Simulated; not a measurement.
# VCa2N2, a composed functional: a self-consistent calculation at fixed positions

Program: an electronic-structure code (development build), plane waves with its own PAW datasets. The cell is a known structure type with other elements put in, at an estimated volume. It was generated, and needn't be a real material.

## Input

Lengths are in Å, energies in eV and positions fractional. Keys for the starting density, mixing and convergence are left out.

```yaml
crystal:
  lattice:
    - [0.0, 3.570928, 0.0]
    - [3.570928, 0.0, 0.0]
    - [1.785464, 1.785464, -6.306945]
  atoms:
    - { symbol: V, position: [0.0, 0.0, 0.0], spin: 2.0 }
    - { symbol: Ca, position: [0.336, 0.336, 0.328] }
    - { symbol: Ca, position: [0.664, 0.664, 0.672] }
    - { symbol: "N", position: [0.1455, 0.1455, 0.709] }
    - { symbol: "N", position: [0.8545, 0.8545, 0.291] }
kpoints:
  mp_grid: { grid: [5, 5, 3], shift: [0, 0, 0] }
magnetization:
  spin_polarized: true
scf:
  occupations: { method: fermi_dirac }
hamiltonian:
  pseudopotentials: { kind: paw }
  xc: { exchange: pbe, correlation: pbe, exx: { coeff: 0.232 } }
basis:
  ecutwfc: 420
```

## Result

- Free energy: -7318.9087 eV per cell, -1463.7817 eV per atom (its zero depends on the PAW datasets)
- Energy extrapolated to zero smearing: -7318.9035 eV per cell
- Valence electrons: 43
- k-points at the start of the run: 24
- Spin: collinear
- Total spin moment of the cell: about 1.4 μB

Electrons near each atom are the smooth valence density's integral over a sphere (radii in Å: V 1.40, Ca 1.40, N 1.02). The spheres may overlap, only waves up to 11 Å⁻¹ are summed, and the values aren't ionic charges. The spin moments are the program's own, from other spheres that don't overlap.

| Atom | Electrons | Spin moment, μB |
|---|---|---|
| V 1 | 12.69 | 1.00 |
| Ca 2 | 8.59 | 0.00 |
| Ca 3 | 8.59 | 0.00 |
| N 4 | 4.91 | -0.06 |
| N 5 | 4.91 | -0.06 |

Long-wave Fourier components of the smooth valence density, as its integral over the cell times exp(-iG·r), in electrons:

| h k l | d, Å | Re | Im |
|---|---|---|---|
| 0 0 1 | 6.307 | 1.15 | 0.00 |
| 0 1 0 | 3.436 | 7.35 | 0.00 |
| 0 1 1 | 3.436 | 7.35 | 0.00 |
| 1 0 0 | 3.436 | 7.35 | 0.00 |
| 1 0 1 | 3.436 | 7.35 | 0.00 |
| 0 0 2 | 3.154 | -4.55 | 0.00 |
| 0 1 2 | 2.722 | 12.1 | 0.00 |
| 0 1 -1 | 2.722 | 12.1 | 0.00 |
| 1 0 2 | 2.722 | 12.1 | 0.00 |
| 1 0 -1 | 2.722 | 12.1 | 0.00 |
| 1 1 1 | 2.525 | 22.7 | 0.00 |
| 1 -1 0 | 2.525 | 22.7 | 0.00 |
| 1 1 0 | 2.344 | 1.08 | 0.00 |
| 1 1 2 | 2.344 | 1.08 | 0.00 |

This state isn't known to be the ground state.
